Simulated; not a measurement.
# Os4Se8, PBE: a self-consistent calculation at fixed positions

Program: an electronic-structure code (development build), plane waves with its own PAW datasets. The cell is strained, with displaced atoms. It was generated, and needn't be a real material.

## Input

Lengths are in Å, energies in eV and positions fractional. Keys for the starting density, mixing and convergence are left out.

```yaml
crystal:
  lattice:
    - [5.980408, 0.048218, -0.049447]
    - [0.048218, 5.960142, 0.008926]
    - [-0.049447, 0.008926, 5.941559]
  atoms:
    - { symbol: Os, position: [0.999903, 0.006583, 0.003516] }
    - { symbol: Os, position: [0.502019, 0.013515, 0.502263] }
    - { symbol: Os, position: [0.515946, 0.510346, 0.992856] }
    - { symbol: Os, position: [0.99262, 0.49319, 0.494392] }
    - { symbol: Se, position: [0.395272, 0.375102, 0.385629] }
    - { symbol: Se, position: [0.11414, 0.593313, 0.891191] }
    - { symbol: Se, position: [0.871075, 0.120709, 0.616249] }
    - { symbol: Se, position: [0.60288, 0.885259, 0.111344] }
    - { symbol: Se, position: [0.638847, 0.608521, 0.605546] }
    - { symbol: Se, position: [0.906596, 0.366719, 0.129116] }
    - { symbol: Se, position: [0.126101, 0.872393, 0.399824] }
    - { symbol: Se, position: [0.369221, 0.104656, 0.873021] }
kpoints:
  mp_grid: { grid: [3, 3, 3], shift: [0.0, 0.5, 0.0] }
magnetization:
  spin_polarized: false
scf:
  occupations: { method: fermi_dirac }
  lower_state_search: "off"
hamiltonian:
  pseudopotentials: { kind: paw }
  xc: pbe
basis:
  ecutwfc: 420
```

## Result

- Free energy: -89291.2085 eV per cell, -7440.9340 eV per atom (its zero depends on the PAW datasets)
- Energy extrapolated to zero smearing: -89291.2016 eV per cell
- Valence electrons: 192
- k-points at the start of the run: 14
- Spin: not polarised

Electrons near each atom are the smooth valence density's integral over a sphere (radii in Å: Os 1.40, Se 1.40). The spheres may overlap, only waves up to 11 Å⁻¹ are summed, and the values aren't ionic charges.

| Atom | Electrons |
|---|---|
| Os 1 | 15.07 |
| Os 2 | 15.22 |
| Os 3 | 14.97 |
| Os 4 | 15.24 |
| Se 5 | 15.35 |
| Se 6 | 15.28 |
| Se 7 | 15.38 |
| Se 8 | 15.34 |
| Se 9 | 15.42 |
| Se 10 | 15.53 |
| Se 11 | 15.25 |
| Se 12 | 15.35 |

Long-wave Fourier components of the smooth valence density, as its integral over the cell times exp(-iG·r), in electrons:

| h k l | d, Å | Re | Im |
|---|---|---|---|
| 1 0 0 | 5.979 | 0.96 | 1.25 |
| 0 1 0 | 5.960 | -0.35 | -4.07 |
| 0 0 1 | 5.941 | -2.34 | 0.23 |
| 1 1 0 | 4.256 | -3.29 | -5.05 |
| 1 0 -1 | 4.250 | 1.92 | -2.69 |
| 0 1 1 | 4.214 | 0.83 | 2.46 |
| 0 1 -1 | 4.201 | 0.85 | 0.21 |
| 1 -1 0 | 4.187 | -3.81 | -0.24 |
| 1 0 1 | 4.180 | 0.62 | -3.65 |
| 1 1 -1 | 3.475 | 1.40 | -2.55 |
| 1 -1 -1 | 3.445 | 1.76 | 6.64 |
| 1 1 1 | 3.444 | 0.90 | -4.48 |
| 1 -1 1 | 3.400 | 6.67 | 9.93 |
| 2 0 0 | 2.990 | 44.1 | -1.70 |

This state isn't known to be the ground state.
